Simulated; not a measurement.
# CuSmO2Tb2Ni2Mg3, PBE: a self-consistent calculation at fixed positions

Program: an electronic-structure code (development build), plane waves with its own PAW datasets. The cell is a stack of two films. It was generated, and needn't be a real material.

## Input

Lengths are in Å, energies in eV and positions fractional. Keys for the starting density, mixing and convergence are left out.

```yaml
crystal:
  lattice:
    - [5.17024, -0.033353, 0.021366]
    - [-0.543584, -3.673439, -0.04738]
    - [0.055749, 0.16524, 13.667965]
  atoms:
    - { symbol: Cu, position: [0.857121, 0.571198, 0.014297] }
    - { symbol: Sm, position: [0.278431, 0.266927, 0.159229] }
    - { symbol: O, position: [0.173755, 0.683595, 0.045196] }
    - { symbol: O, position: [0.443538, 0.829867, 0.261007] }
    - { symbol: Tb, position: [0.742493, 0.964234, 0.5685] }
    - { symbol: Tb, position: [0.227005, 0.953486, 0.38509] }
    - { symbol: Ni, position: [0.700475, 0.474726, 0.426945] }
    - { symbol: Ni, position: [0.218776, 0.471151, 0.530337] }
    - { symbol: Mg, position: [0.213268, 0.448598, 0.909993] }
    - { symbol: Mg, position: [0.202937, 0.462667, 0.702004] }
    - { symbol: Mg, position: [0.741166, 0.976481, 0.798831] }
kpoints:
  mp_grid: { grid: [4, 5, 2], shift: [0.0, 0.5, 0.0] }
magnetization:
  spin_polarized: false
scf:
  occupations: { method: fermi_dirac }
  lower_state_search: "off"
hamiltonian:
  pseudopotentials: { kind: paw }
  xc: pbe
basis:
  ecutwfc: 420
```

## Result

- Free energy: -53328.9644 eV per cell, -4848.0877 eV per atom (its zero depends on the PAW datasets)
- Energy extrapolated to zero smearing: -53327.6749 eV per cell
- Valence electrons: 151
- k-points at the start of the run: 22
- Spin: not polarised

Electrons near each atom are the smooth valence density's integral over a sphere (radii in Å: Cu 1.40, Sm 1.40, O 0.95, Tb 1.40, Ni 1.38, Mg 1.40). The spheres may overlap, only waves up to 11 Å⁻¹ are summed, and the values aren't ionic charges.

| Atom | Electrons |
|---|---|
| Cu 1 | 19.01 |
| Sm 2 | 13.66 |
| O 3 | 5.75 |
| O 4 | 5.59 |
| Tb 5 | 16.91 |
| Tb 6 | 17.05 |
| Ni 7 | 17.36 |
| Ni 8 | 17.50 |
| Mg 9 | 9.00 |
| Mg 10 | 8.95 |
| Mg 11 | 8.77 |

Long-wave Fourier components of the smooth valence density, as its integral over the cell times exp(-iG·r), in electrons:

| h k l | d, Å | Re | Im |
|---|---|---|---|
| 0 0 1 | 13.665 | -23.4 | -7.34 |
| 0 0 2 | 6.832 | 39.2 | 1.43 |
| 1 0 0 | 5.119 | 9.40 | -13.9 |
| 1 0 1 | 4.801 | -1.35 | 8.97 |
| 1 0 -1 | 4.787 | 27.6 | -9.69 |
| 0 0 3 | 4.555 | -4.16 | -11.8 |
| 1 0 2 | 4.106 | 12.2 | 9.62 |
| 1 0 -2 | 4.088 | 21.1 | 18.0 |
| 0 1 0 | 3.676 | -25.7 | 4.30 |
| 0 1 -1 | 3.572 | -12.6 | 6.19 |
| 0 1 1 | 3.528 | -11.4 | 0.64 |
| 0 0 4 | 3.416 | 7.76 | -3.48 |
| 1 0 3 | 3.411 | 18.9 | 1.77 |
| 1 0 -3 | 3.395 | 6.91 | 10.1 |

This state isn't known to be the ground state.
